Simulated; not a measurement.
# CsCl, LDA: a self-consistent calculation at fixed positions

Program: an electronic-structure code (development build), plane waves with its own PAW datasets. The cell matches entry 9009743 of the Crystallography Open Database, at 1.022 times its volume per atom.

## Input

Lengths are in Å, energies in eV and positions fractional. Keys for the starting density, mixing and convergence are left out.

```yaml
crystal:
  lattice:
    - [4.14454889, 0.0, 0.0]
    - [0.0, 4.14454889, 0.0]
    - [0.0, 0.0, 4.14454889]
  atoms:
    - { symbol: Cs, position: [0.0, 0.0, 0.0] }
    - { symbol: Cl, position: [0.5, 0.5, 0.5] }
kpoints:
  mp_grid: { grid: [4, 4, 4], shift: [0.5, 0.5, 0.5] }
magnetization:
  spin_polarized: true
scf:
  occupations: { method: fermi_dirac, width: 0.0235 }
hamiltonian:
  pseudopotentials: { kind: paw }
  xc: lda
basis:
  ecutwfc: 420
```

## Result

- Free energy: -6552.9095 eV per cell, -3276.4547 eV per atom (its zero depends on the PAW datasets)
- Energy extrapolated to zero smearing: -6552.9095 eV per cell
- Valence electrons: 16
- k-points at the start of the run: 4
- Spin: collinear, with every site's spin moment under 0.01 μB

Electrons near each atom are the smooth valence density's integral over a sphere (radii in Å: Cs 1.40, Cl 1.28). The spheres may overlap, only waves up to 11 Å⁻¹ are summed, and the values aren't ionic charges.

| Atom | Electrons |
|---|---|
| Cs 1 | 6.67 |
| Cl 2 | 6.16 |

Long-wave Fourier components of the smooth valence density, as its integral over the cell times exp(-iG·r), in electrons:

| h k l | d, Å | Re | Im |
|---|---|---|---|
| 0 0 1 | 4.144 | -0.17 | 0.00 |
| 0 1 0 | 4.144 | -0.17 | 0.00 |
| 1 0 0 | 4.144 | -0.17 | 0.00 |
| 0 1 1 | 2.931 | 6.25 | 0.00 |
| 0 1 -1 | 2.931 | 6.25 | 0.00 |
| 1 0 1 | 2.931 | 6.25 | 0.00 |
| 1 0 -1 | 2.931 | 6.25 | 0.00 |
| 1 1 0 | 2.931 | 6.25 | 0.00 |
| 1 -1 0 | 2.931 | 6.25 | 0.00 |
| 1 1 1 | 2.393 | -0.64 | 0.00 |
| 1 1 -1 | 2.393 | -0.64 | 0.00 |
| 1 -1 1 | 2.393 | -0.64 | 0.00 |
| 1 -1 -1 | 2.393 | -0.64 | 0.00 |
| 0 0 2 | 2.072 | 2.31 | 0.00 |

This state isn't known to be the ground state.
